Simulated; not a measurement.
# Hg4S2O8, a composed functional: a self-consistent calculation at fixed positions

Program: an electronic-structure code (development build), plane waves with its own PAW datasets. The cell is strained, with displaced atoms. It was generated, and needn't be a real material.

## Input

Lengths are in Å, energies in eV and positions fractional. Keys for the starting density, mixing and convergence are left out.

```yaml
crystal:
  lattice:
    - [6.222113, 0.005293, -0.00128]
    - [0.003735, 4.412302, -0.008115]
    - [-0.246807, -0.015518, 8.315058]
  atoms:
    - { symbol: Hg, position: [0.201578, 0.059081, 0.980196] }
    - { symbol: Hg, position: [0.808138, 0.061313, 0.518273] }
    - { symbol: Hg, position: [0.7982, 0.933193, 0.025432] }
    - { symbol: Hg, position: [0.204668, 0.947679, 0.470581] }
    - { symbol: S, position: [0.493566, 0.576867, 0.240748] }
    - { symbol: S, position: [0.495259, 0.429099, 0.750947] }
    - { symbol: O, position: [0.690287, 0.398492, 0.256473] }
    - { symbol: O, position: [0.306049, 0.39982, 0.233033] }
    - { symbol: O, position: [0.308969, 0.615229, 0.739613] }
    - { symbol: O, position: [0.701483, 0.605864, 0.760252] }
    - { symbol: O, position: [0.50992, 0.743229, 0.104455] }
    - { symbol: O, position: [0.499851, 0.776673, 0.397689] }
    - { symbol: O, position: [0.487858, 0.233535, 0.895058] }
    - { symbol: O, position: [0.514507, 0.217924, 0.597585] }
kpoints:
  mp_grid: { grid: [3, 4, 2], shift: [0.0, 0.5, 0.0] }
magnetization:
  spin_polarized: false
scf:
  occupations: { method: fermi_dirac }
  lower_state_search: "off"
hamiltonian:
  pseudopotentials: { kind: paw }
  xc: { exchange: r2scan, correlation: pbesol }
basis:
  ecutwfc: 500
```

## Result

- Free energy: -61736.8404 eV per cell, -4409.7743 eV per atom (its zero depends on the PAW datasets)
- Energy extrapolated to zero smearing: -61736.8404 eV per cell
- Valence electrons: 140
- k-points at the start of the run: 12
- Spin: not polarised

Electrons near each atom are the smooth valence density's integral over a sphere (radii in Å: Hg 1.40, S 1.32, O 0.95). The spheres may overlap, only waves up to 11 Å⁻¹ are summed, and the values aren't ionic charges.

| Atom | Electrons |
|---|---|
| Hg 1 | 18.56 |
| Hg 2 | 18.59 |
| Hg 3 | 18.53 |
| Hg 4 | 18.60 |
| S 5 | 10.93 |
| S 6 | 9.84 |
| O 7 | 6.00 |
| O 8 | 6.08 |
| O 9 | 6.03 |
| O 10 | 5.91 |
| O 11 | 6.22 |
| O 12 | 5.92 |
| O 13 | 6.03 |
| O 14 | 5.90 |

Long-wave Fourier components of the smooth valence density, as the integral over the cell of the density times exp(-iG·r), in electrons:

| h k l | d, Å | Re | Im |
|---|---|---|---|
| 0 0 1 | 8.315 | 0.46 | -2.06 |
| 1 0 0 | 6.219 | -17.4 | -0.19 |
| 1 0 -1 | 5.053 | -0.56 | -0.40 |
| 1 0 1 | 4.910 | -1.01 | -0.32 |
| 0 1 0 | 4.412 | 37.6 | 0.55 |
| 0 0 2 | 4.157 | 37.0 | 0.09 |
| 0 1 -1 | 3.904 | -7.50 | 1.96 |
| 0 1 1 | 3.892 | 3.25 | 0.86 |
| 1 1 0 | 3.601 | 24.0 | -1.52 |
| 1 -1 0 | 3.596 | 26.2 | -0.25 |
| 1 0 -2 | 3.505 | 9.92 | -0.38 |
| 1 0 2 | 3.410 | 36.7 | 0.48 |
| 1 1 -1 | 3.329 | -10.8 | 1.68 |
| 1 -1 -1 | 3.318 | 12.3 | 0.76 |

This state isn't known to be the ground state.
